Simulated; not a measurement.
# Tl2, a composed functional: a self-consistent calculation at fixed positions

Program: an electronic-structure code (development build), plane waves with its own PAW datasets. The cell is a known structure type with other elements put in, at an estimated volume. It was generated, and needn't be a real material.

## Input

Lengths are in Å, energies in eV and positions fractional. Keys for the starting density, mixing and convergence are left out.

```yaml
crystal:
  lattice:
    - [3.32857583, 3.00975065, 0.01600768]
    - [3.33528501, -3.01707004, 0.04758358]
    - [1.11663621, 0.01473374, -3.07074251]
  atoms:
    - { symbol: Tl, position: [0.247092, 0.290281, 0.813473] }
    - { symbol: Tl, position: [0.676119, 0.697905, 0.255976] }
kpoints:
  mp_grid: { grid: [4, 4, 6], shift: [0.0, 0.5, 0.5] }
magnetization:
  spin_polarized: false
scf:
  occupations: { method: fermi_dirac, width: 0.0223 }
  lower_state_search: "off"
hamiltonian:
  pseudopotentials: { kind: paw }
  xc: { exchange: { slater: 0.16, rpw86: 0.84 }, correlation: lda }
basis:
  ecutwfc: 420
```

## Result

- Free energy: -23092.5152 eV per cell, -11546.2576 eV per atom (its zero depends on the PAW datasets)
- Energy extrapolated to zero smearing: -23092.5142 eV per cell
- Valence electrons: 26
- k-points at the start of the run: 48
- Spin: not polarised

Electrons near each atom are the smooth valence density's integral over a sphere (radii in Å: Tl 1.40). The spheres may overlap, only waves up to 11 Å⁻¹ are summed, and the values aren't ionic charges.

| Atom | Electrons |
|---|---|
| Tl 1 | 11.33 |
| Tl 2 | 11.33 |

Long-wave Fourier components of the smooth valence density, as its integral over the cell times exp(-iG·r), in electrons:

| h k l | d, Å | Re | Im |
|---|---|---|---|
| 0 1 0 | 4.362 | -5.33 | -0.20 |
| 1 0 0 | 4.338 | -4.00 | -0.98 |
| 1 1 0 | 3.142 | -12.1 | -3.47 |
| 0 0 1 | 3.081 | 2.49 | -0.55 |
| 1 -1 0 | 3.013 | 13.6 | 2.81 |
| 1 0 1 | 2.851 | 12.0 | 0.28 |
| 0 1 1 | 2.833 | 11.4 | -2.08 |
| 1 1 1 | 2.693 | -7.77 | -0.47 |
| 0 1 -1 | 2.287 | -9.21 | -2.40 |
| 1 0 -1 | 2.271 | -8.47 | -4.19 |
| 0 2 0 | 2.181 | -7.39 | -0.55 |
| 2 0 0 | 2.169 | -7.01 | -3.67 |
| 1 -1 1 | 2.166 | 0.97 | -0.01 |
| 1 -1 -1 | 2.143 | 1.91 | 0.86 |

This state isn't known to be the ground state.
